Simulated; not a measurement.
# Al2Cl2Y, r2SCAN: a self-consistent calculation at fixed positions

Program: an electronic-structure code (development build), plane waves with its own PAW datasets. The cell is a crystal's, with a point defect. It was generated, and needn't be a real material.

## Input

Lengths are in Å, energies in eV and positions fractional. Keys for the starting density, mixing and convergence are left out.

```yaml
crystal:
  lattice:
    - [4.58464, -0.094551, 0.040226]
    - [-2.374204, 3.974543, -0.181464]
    - [0.064084, -0.296815, 6.849723]
  atoms:
    - { symbol: Al, position: [0.017934, 0.020124, 0.984313] }
    - { symbol: Cl, position: [0.34439, 0.660628, 0.244025] }
    - { symbol: Cl, position: [0.640368, 0.254648, 0.747745] }
    - { symbol: Al, position: [0.342431, 0.6737, 0.641433] }
    - { symbol: "Y", position: [0.679411, 0.359191, 0.367097] }
kpoints:
  mp_grid: { grid: [5, 5, 3], shift: [0.0, 0.5, 0.5] }
magnetization:
  spin_polarized: false
scf:
  occupations: { method: fermi_dirac }
  lower_state_search: "off"
hamiltonian:
  pseudopotentials: { kind: paw }
  xc: r2scan
basis:
  ecutwfc: 500
```

## Result

- Free energy: -7108.1479 eV per cell, -1421.6296 eV per atom (its zero depends on the PAW datasets)
- Energy extrapolated to zero smearing: -7108.0748 eV per cell
- Valence electrons: 31
- k-points at the start of the run: 38
- Spin: not polarised

Electrons near each atom are the smooth valence density's integral over a sphere (radii in Å: Al 1.40, Cl 1.28, Y 1.40). The spheres may overlap, only waves up to 11 Å⁻¹ are summed, and the values aren't ionic charges.

| Atom | Electrons |
|---|---|
| Al 1 | 1.63 |
| Cl 2 | 6.31 |
| Cl 3 | 6.30 |
| Al 4 | 1.94 |
| Y 5 | 8.85 |

Long-wave Fourier components of the smooth valence density, as its integral over the cell times exp(-iG·r), in electrons:

| h k l | d, Å | Re | Im |
|---|---|---|---|
| 0 0 1 | 6.831 | -5.34 | -4.84 |
| 1 -1 0 | 4.025 | -7.74 | -3.98 |
| 0 1 0 | 3.914 | -6.36 | -5.00 |
| 1 0 0 | 3.886 | -7.83 | 4.71 |
| 1 -1 1 | 3.557 | 4.74 | 3.77 |
| 0 1 -1 | 3.526 | -0.06 | -1.92 |
| 1 0 -1 | 3.420 | 4.70 | -4.79 |
| 0 0 2 | 3.416 | -8.04 | 4.78 |
| 1 -1 -1 | 3.385 | 0.59 | 3.15 |
| 1 0 1 | 3.337 | 0.38 | -2.10 |
| 0 1 1 | 3.280 | 6.75 | 7.10 |
| 0 1 -2 | 2.687 | -1.80 | 3.48 |
| 1 -1 2 | 2.680 | 8.32 | -2.10 |
| 1 0 -2 | 2.602 | 8.04 | 1.40 |

This state isn't known to be the ground state.
